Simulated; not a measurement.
# Ag2Te4Ga2, a composed functional: a self-consistent calculation at fixed positions

Program: an electronic-structure code (development build), plane waves with its own PAW datasets. The cell matches entry 1509354 of the Crystallography Open Database, at 1.001 times its volume per atom.

## Input

Lengths are in Å, energies in eV and positions fractional. Keys for the starting density, mixing and convergence are left out.

```yaml
crystal:
  lattice:
    - [0.0, 6.289735, 0.0]
    - [6.289735, 0.0, 0.0]
    - [3.144867, 3.144867, -5.971647]
  atoms:
    - { symbol: Ag, position: [0.0, 0.0, 0.0] }
    - { symbol: Ag, position: [0.75, 0.25, 0.5] }
    - { symbol: Te, position: [0.375, 0.385, 0.75] }
    - { symbol: Te, position: [0.615, 0.125, 0.25] }
    - { symbol: Te, position: [0.875, 0.865, 0.75] }
    - { symbol: Te, position: [0.135, 0.625, 0.25] }
    - { symbol: Ga, position: [0.5, 0.5, 0.0] }
    - { symbol: Ga, position: [0.25, 0.75, 0.5] }
kpoints:
  mp_grid: { grid: [3, 3, 3], shift: [0.0, 0.0, 0.5] }
magnetization:
  spin_polarized: false
scf:
  occupations: { method: fermi_dirac }
  lower_state_search: "off"
hamiltonian:
  pseudopotentials: { kind: paw }
  xc: { exchange: rpbe, correlation: lyp }
basis:
  ecutwfc: 420
```

## Result

- Free energy: -50709.9224 eV per cell, -6338.7403 eV per atom (its zero depends on the PAW datasets)
- Energy extrapolated to zero smearing: -50709.9221 eV per cell
- Valence electrons: 128
- k-points at the start of the run: 6
- Spin: not polarised

Electrons near each atom are the smooth valence density's integral over a sphere (radii in Å: Ag 1.40, Te 1.40, Ga 1.40). The spheres may overlap, only waves up to 11 Å⁻¹ are summed, and the values aren't ionic charges.

| Atom | Electrons |
|---|---|
| Ag 1 | 18.17 |
| Ag 2 | 18.17 |
| Te 3 | 14.24 |
| Te 4 | 14.24 |
| Te 5 | 14.24 |
| Te 6 | 14.24 |
| Ga 7 | 12.04 |
| Ga 8 | 12.04 |

Long-wave Fourier components of the smooth valence density, as its integral over the cell times exp(-iG·r), in electrons:

| h k l | d, Å | Re | Im |
|---|---|---|---|
| 0 1 0 | 5.565 | 4.12 | -4.12 |
| 0 1 1 | 5.565 | 4.12 | 4.12 |
| 1 0 0 | 5.565 | 4.12 | 4.12 |
| 1 0 1 | 5.565 | 4.12 | -4.12 |
| 1 1 0 | 3.567 | 47.9 | 43.0 |
| 1 1 2 | 3.567 | 47.9 | -43.0 |
| 1 -1 1 | 3.567 | 47.9 | 43.0 |
| 1 -1 -1 | 3.567 | 47.9 | -43.0 |
| 0 1 2 | 3.364 | 5.03 | -5.03 |
| 0 1 -1 | 3.364 | 5.03 | 5.03 |
| 1 0 2 | 3.364 | 5.03 | 5.03 |
| 1 0 -1 | 3.364 | 5.03 | -5.03 |
| 0 2 1 | 3.145 | 5.68 | 0.00 |
| 2 0 1 | 3.145 | 5.68 | 0.00 |

This state isn't known to be the ground state.
